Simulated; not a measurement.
# Fe4Sn4Ag8S16, r2SCAN: a self-consistent calculation at fixed positions

Program: an electronic-structure code (development build), plane waves with its own PAW datasets. The cell is strained, with displaced atoms. It was generated, and needn't be a real material.

## Input

Lengths are in Å, energies in eV and positions fractional. Keys for the starting density, mixing and convergence are left out.

```yaml
crystal:
  lattice:
    - [-2.804306, 8.595597, 5.505493]
    - [8.617169, -2.805916, 5.519321]
    - [2.85468, 2.85629, -5.465113]
  atoms:
    - { symbol: Fe, position: [0.991538, 0.993894, 0.993471] }
    - { symbol: Fe, position: [0.005053, 0.486616, 0.507254] }
    - { symbol: Fe, position: [0.491387, 0.009098, 0.50248] }
    - { symbol: Fe, position: [0.500676, 0.501338, 0.995821] }
    - { symbol: Sn, position: [0.24585, 0.250757, 0.49303] }
    - { symbol: Sn, position: [0.251469, 0.749401, 0.013741] }
    - { symbol: Sn, position: [0.756152, 0.256865, 0.999835] }
    - { symbol: Sn, position: [0.740019, 0.753627, 0.513674] }
    - { symbol: Ag, position: [0.122597, 0.365701, 0.988835] }
    - { symbol: Ag, position: [0.110285, 0.86829, 0.493662] }
    - { symbol: Ag, position: [0.626477, 0.363923, 0.494816] }
    - { symbol: Ag, position: [0.616546, 0.860365, 0.991404] }
    - { symbol: Ag, position: [0.368573, 0.129481, 0.010744] }
    - { symbol: Ag, position: [0.372469, 0.628037, 0.511981] }
    - { symbol: Ag, position: [0.866919, 0.122055, 0.49528] }
    - { symbol: Ag, position: [0.881962, 0.62432, 0.983719] }
    - { symbol: S, position: [0.193958, 0.190412, 0.119637] }
    - { symbol: S, position: [0.184597, 0.690385, 0.606463] }
    - { symbol: S, position: [0.695374, 0.19851, 0.610321] }
    - { symbol: S, position: [0.681739, 0.690559, 0.121102] }
    - { symbol: S, position: [0.309517, 0.049698, 0.632399] }
    - { symbol: S, position: [0.300527, 0.544885, 0.140014] }
    - { symbol: S, position: [0.813911, 0.054575, 0.135557] }
    - { symbol: S, position: [0.804135, 0.5571, 0.637979] }
    - { symbol: S, position: [0.445911, 0.449153, 0.634144] }
    - { symbol: S, position: [0.443128, 0.940447, 0.12484] }
    - { symbol: S, position: [0.935261, 0.445871, 0.103094] }
    - { symbol: S, position: [0.952872, 0.937885, 0.630622] }
    - { symbol: S, position: [0.05101, 0.304429, 0.635995] }
    - { symbol: S, position: [0.069002, 0.817444, 0.148785] }
    - { symbol: S, position: [0.555202, 0.304753, 0.119886] }
    - { symbol: S, position: [0.552108, 0.804155, 0.628943] }
kpoints:
  mp_grid: { grid: [2, 2, 3], shift: [0.5, 0.5, 0.0] }
magnetization:
  spin_polarized: false
scf:
  occupations: { method: fermi_dirac }
  lower_state_search: "off"
hamiltonian:
  pseudopotentials: { kind: paw }
  xc: r2scan
basis:
  ecutwfc: 500
```

## Result

- Free energy: -117418.9070 eV per cell, -3669.3408 eV per atom (its zero depends on the PAW datasets)
- Energy extrapolated to zero smearing: -117418.4887 eV per cell
- Valence electrons: 368
- k-points at the start of the run: 6
- Spin: not polarised

Electrons near each atom are the smooth valence density's integral over a sphere (radii in Å: Fe 1.40, Sn 1.40, Ag 1.40, S 1.32). The spheres may overlap, only waves up to 11 Å⁻¹ are summed, and the values aren't ionic charges.

| Atom | Electrons |
|---|---|
| Fe 1 | 15.25 |
| Fe 2 | 15.12 |
| Fe 3 | 15.19 |
| Fe 4 | 15.23 |
| Sn 5 | 12.16 |
| Sn 6 | 12.16 |
| Sn 7 | 12.19 |
| Sn 8 | 12.20 |
| Ag 9 | 18.35 |
| Ag 10 | 18.49 |
| Ag 11 | 18.32 |
| Ag 12 | 18.32 |
| Ag 13 | 18.33 |
| Ag 14 | 18.34 |
| Ag 15 | 18.31 |
| Ag 16 | 18.31 |
| S 17 | 5.51 |
| S 18 | 5.39 |
| S 19 | 5.54 |
| S 20 | 5.41 |
| S 21 | 5.36 |
| S 22 | 5.36 |
| S 23 | 5.37 |
| S 24 | 5.43 |
| S 25 | 5.37 |
| S 26 | 5.39 |
| S 27 | 5.45 |
| S 28 | 5.47 |
| S 29 | 5.49 |
| S 30 | 5.49 |
| S 31 | 5.40 |
| S 32 | 5.50 |

Long-wave Fourier components of the smooth valence density, as its integral over the cell times exp(-iG·r), in electrons:

| h k l | d, Å | Re | Im |
|---|---|---|---|
| 0 1 0 | 10.206 | -0.50 | -1.08 |
| 1 0 0 | 10.182 | 1.31 | -0.78 |
| 1 -1 0 | 8.069 | 0.28 | 1.20 |
| 1 1 0 | 6.575 | 1.24 | -1.62 |
| 0 0 1 | 6.502 | -0.03 | 3.76 |
| 0 1 -1 | 6.147 | 0.24 | 5.98 |
| 1 0 -1 | 6.143 | 4.10 | -2.52 |
| 1 1 -1 | 5.489 | -39.1 | -1.77 |
| 0 2 0 | 5.103 | 2.98 | 3.40 |
| 2 0 0 | 5.091 | 15.1 | 0.49 |
| 1 -1 -1 | 5.064 | 18.7 | -2.39 |
| 1 -1 1 | 5.062 | 13.1 | 0.79 |
| 0 1 1 | 4.998 | -5.56 | -3.57 |
| 1 0 1 | 4.994 | -3.64 | 0.96 |

This state isn't known to be the ground state.
